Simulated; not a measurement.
# BiSb, PBE: a self-consistent calculation at fixed positions

Program: an electronic-structure code (development build), plane waves with its own PAW datasets. The cell is a known structure type with other elements put in, at an estimated volume. It was generated, and needn't be a real material.

## Input

Lengths are in Å, energies in eV and positions fractional. Keys for the starting density, mixing and convergence are left out.

```yaml
crystal:
  lattice:
    - [0.0, 3.240619, 3.240619]
    - [3.240619, 0.0, 3.240619]
    - [3.240619, 3.240619, 0.0]
  atoms:
    - { symbol: Bi, position: [0.0, 0.0, 0.0] }
    - { symbol: Sb, position: [0.5, 0.5, 0.5] }
kpoints:
  mp_grid: { grid: [5, 5, 5], shift: [0.0, 0.0, 0.0] }
magnetization:
  spin_polarized: false
scf:
  occupations: { method: fermi_dirac }
  lower_state_search: "off"
hamiltonian:
  pseudopotentials: { kind: paw }
  xc: pbe
basis:
  ecutwfc: 420
```

## Result

- Free energy: -18880.9597 eV per cell, -9440.4798 eV per atom (its zero depends on the PAW datasets)
- Energy extrapolated to zero smearing: -18880.9417 eV per cell
- Valence electrons: 30
- k-points at the start of the run: 10
- Spin: not polarised

Electrons near each atom are the smooth valence density's integral over a sphere (radii in Å: Bi 1.40, Sb 1.40). The spheres may overlap, only waves up to 11 Å⁻¹ are summed, and the values aren't ionic charges.

| Atom | Electrons |
|---|---|
| Bi 1 | 12.71 |
| Sb 2 | 12.98 |

Long-wave Fourier components of the smooth valence density, as its integral over the cell times exp(-iG·r), in electrons:

| h k l | d, Å | Re | Im |
|---|---|---|---|
| 0 0 1 | 3.742 | -0.77 | 0.00 |
| 0 1 0 | 3.742 | -0.77 | 0.00 |
| 1 0 0 | 3.742 | -0.77 | 0.00 |
| 1 1 1 | 3.742 | -0.77 | 0.00 |
| 0 1 1 | 3.241 | 17.9 | 0.00 |
| 1 0 1 | 3.241 | 17.9 | 0.00 |
| 1 1 0 | 3.241 | 17.9 | 0.00 |
| 0 1 -1 | 2.292 | 12.3 | 0.00 |
| 1 0 -1 | 2.292 | 12.3 | 0.00 |
| 1 1 2 | 2.292 | 12.3 | 0.00 |
| 1 2 1 | 2.292 | 12.3 | 0.00 |
| 1 -1 0 | 2.292 | 12.3 | 0.00 |
| 2 1 1 | 2.292 | 12.3 | 0.00 |
| 0 1 2 | 1.954 | -1.47 | 0.00 |

This state isn't known to be the ground state.
